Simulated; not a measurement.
# C8Sc6Ir2, a composed functional: a self-consistent calculation at fixed positions

Program: an electronic-structure code (development build), plane waves with its own PAW datasets. The cell is a slab in vacuum. It was generated, and needn't be a real material.

## Input

Lengths are in Å, energies in eV and positions fractional. Keys for the starting density, mixing and convergence are left out.

```yaml
crystal:
  lattice:
    - [6.77665, 0.0, 0.0]
    - [0.622169, 5.611595, 0.0]
    - [0.0, 0.0, 21.43873628]
  atoms:
    - { symbol: C, position: [0.357493, 0.985834, 0.45354992] }
    - { symbol: C, position: [0.402547, 0.184083, 0.4925319] }
    - { symbol: C, position: [0.974171, 0.224264, 0.55044601] }
    - { symbol: C, position: [0.920811, 0.042252, 0.51422361] }
    - { symbol: C, position: [0.761334, 0.431609, 0.39647859] }
    - { symbol: C, position: [0.829613, 0.633592, 0.43526512] }
    - { symbol: C, position: [0.578692, 0.797423, 0.60352141] }
    - { symbol: C, position: [0.510599, 0.590903, 0.56813781] }
    - { symbol: Sc, position: [0.677497, 0.032034, 0.42710167] }
    - { symbol: Sc, position: [0.640759, 0.18441, 0.57334822] }
    - { symbol: Sc, position: [0.48908, 0.568523, 0.4564334] }
    - { symbol: Sc, position: [0.848741, 0.643719, 0.54806475] }
    - { symbol: Sc, position: [0.246004, 0.933514, 0.56304335] }
    - { symbol: Sc, position: [0.08172, 0.281244, 0.44315958] }
    - { symbol: Ir, position: [0.084258, 0.793896, 0.4495308] }
    - { symbol: Ir, position: [0.248534, 0.425471, 0.55335334] }
kpoints:
  mp_grid: { grid: [3, 3, 1], shift: [0.5, 0.5, 0.0] }
magnetization:
  spin_polarized: false
scf:
  occupations: { method: methfessel_paxton, width: 0.0769 }
  lower_state_search: "off"
hamiltonian:
  pseudopotentials: { kind: paw }
  xc: { exchange: rpbe, correlation: pbe }
efield:
  axis: 3
  dipole_correction: true
  amplitude: 0.274
basis:
  ecutwfc: 420
```

## Result

- Free energy: -38756.1698 eV per cell, -2422.2606 eV per atom (its zero depends on the PAW datasets)
- Energy extrapolated to zero smearing: -38756.1704 eV per cell
- Valence electrons: 132
- k-points at the start of the run: 5
- Spin: not polarised

Electrons near each atom are the smooth valence density's integral over a sphere (radii in Å: C 1.06, Sc 1.40, Ir 1.40). The spheres may overlap, only waves up to 11 Å⁻¹ are summed, and the values aren't ionic charges.

| Atom | Electrons |
|---|---|
| C 1 | 4.03 |
| C 2 | 4.14 |
| C 3 | 4.17 |
| C 4 | 4.22 |
| C 5 | 3.74 |
| C 6 | 3.99 |
| C 7 | 3.80 |
| C 8 | 3.98 |
| Sc 9 | 9.61 |
| Sc 10 | 9.69 |
| Sc 11 | 9.72 |
| Sc 12 | 9.74 |
| Sc 13 | 9.72 |
| Sc 14 | 9.75 |
| Ir 15 | 16.16 |
| Ir 16 | 16.18 |

Long-wave Fourier components of the smooth valence density, as its integral over the cell times exp(-iG·r), in electrons:

| h k l | d, Å | Re | Im |
|---|---|---|---|
| 0 0 1 | 21.439 | -121 | 1.25 |
| 0 0 2 | 10.719 | 92.2 | -2.08 |
| 0 0 3 | 7.146 | -53.2 | 2.17 |
| 1 0 0 | 6.735 | 4.29 | -7.81 |
| 1 0 1 | 6.426 | -1.11 | 3.06 |
| 1 0 -1 | 6.426 | -8.64 | 14.4 |
| 1 0 2 | 5.703 | 0.07 | -1.51 |
| 1 0 -2 | 5.703 | 12.4 | -20.0 |
| 0 1 0 | 5.612 | -2.66 | 2.27 |
| 0 1 1 | 5.429 | 4.71 | -3.82 |
| 0 1 -1 | 5.429 | 0.45 | -0.44 |
| 0 0 4 | 5.360 | 13.9 | -1.45 |
| 0 1 2 | 4.972 | -7.11 | 5.57 |
| 0 1 -2 | 4.972 | 2.27 | -1.96 |

This state isn't known to be the ground state.
